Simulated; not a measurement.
# OSb4La4Mn4, a composed functional +U: a self-consistent calculation at fixed positions

Program: an electronic-structure code (development build), plane waves with its own PAW datasets. The cell is a crystal's, with a point defect. It was generated, and needn't be a real material.

## Input

Lengths are in Å, energies in eV and positions fractional. Keys for the starting density, mixing and convergence are left out.

```yaml
crystal:
  lattice:
    - [4.788547, 0.017515, 0.061242]
    - [-2.379105, 3.988714, -0.01229]
    - [0.26057, 0.090059, 19.546045]
  atoms:
    - { symbol: O, position: [0.307884, 0.675568, 0.756157] }
    - { symbol: Sb, position: [0.336643, 0.70826, 0.394222] }
    - { symbol: Sb, position: [0.667468, 0.336177, 0.891671] }
    - { symbol: Sb, position: [0.33863, 0.665026, 0.116627] }
    - { symbol: Sb, position: [0.649768, 0.313996, 0.607378] }
    - { symbol: La, position: [0.016432, 0.994351, 0.25676] }
    - { symbol: La, position: [0.057904, 0.039336, 0.743325] }
    - { symbol: La, position: [0.997544, 0.98034, 0.006241] }
    - { symbol: La, position: [0.036408, 0.000603, 0.501071] }
    - { symbol: Mn, position: [0.310248, 0.688826, 0.655286], spin: 4.5 }
    - { symbol: Mn, position: [0.692992, 0.365235, 0.151996], spin: 4.5 }
    - { symbol: Mn, position: [0.313223, 0.656069, 0.84289], spin: 4.5 }
    - { symbol: Mn, position: [0.632718, 0.343008, 0.352897], spin: 4.5 }
kpoints:
  mp_grid: { grid: [5, 5, 1], shift: [0.0, 0.5, 0.0] }
magnetization:
  spin_polarized: true
scf:
  occupations: { method: fermi_dirac }
hamiltonian:
  pseudopotentials: { kind: paw }
  xc: { exchange: { pbe: 0.89, b88: 0.11 }, correlation: lda }
  hubbard:
    sites: [{ species: Mn, l: d, u_eff: 2.32 }]
    projectors: all-electron-ortho-atomic
basis:
  ecutwfc: 420
```

## Result

- Free energy: -67732.8164 eV per cell, -5210.2166 eV per atom (its zero depends on the PAW datasets)
- Energy extrapolated to zero smearing: -67732.6538 eV per cell
- Valence electrons: 170
- k-points at the start of the run: 13
- Spin: collinear
- Total spin moment of the cell: about 16.2 μB

Electrons near each atom are the smooth valence density's integral over a sphere (radii in Å: O 0.95, Sb 1.40, La 1.40, Mn 1.40). The spheres may overlap, only waves up to 11 Å⁻¹ are summed, and the values aren't ionic charges. The spin moments are the program's own, from other spheres that don't overlap.

| Atom | Electrons | Spin moment, μB |
|---|---|---|
| O 1 | 5.85 | 0.10 |
| Sb 2 | 13.27 | -0.01 |
| Sb 3 | 13.22 | 0.01 |
| Sb 4 | 13.25 | -0.02 |
| Sb 5 | 13.26 | -0.01 |
| La 6 | 8.18 | -0.15 |
| La 7 | 8.23 | -0.11 |
| La 8 | 8.13 | -0.11 |
| La 9 | 8.17 | -0.11 |
| Mn 10 | 14.33 | 3.31 |
| Mn 11 | 13.99 | 4.14 |
| Mn 12 | 14.83 | 3.15 |
| Mn 13 | 14.04 | 4.05 |

Long-wave Fourier components of the smooth valence density, as its integral over the cell times exp(-iG·r), in electrons:

| h k l | d, Å | Re | Im |
|---|---|---|---|
| 0 0 1 | 19.541 | -1.90 | 5.84 |
| 0 0 2 | 9.770 | -14.6 | -0.59 |
| 0 0 3 | 6.513 | -1.55 | -8.68 |
| 0 0 4 | 4.885 | -49.8 | 1.56 |
| 1 0 0 | 4.120 | -23.4 | -11.4 |
| 1 -1 0 | 4.094 | -27.6 | -5.25 |
| 1 0 1 | 4.054 | 20.6 | 3.69 |
| 1 -1 1 | 4.021 | -12.1 | -4.59 |
| 1 0 -1 | 4.010 | -14.7 | 3.71 |
| 0 1 0 | 3.997 | -23.0 | 6.60 |
| 1 -1 -1 | 3.993 | 15.4 | 11.8 |
| 0 1 1 | 3.923 | -16.0 | -0.57 |
| 0 1 -1 | 3.909 | 5.35 | 1.15 |
| 0 0 5 | 3.908 | 2.19 | 6.23 |

This state isn't known to be the ground state.
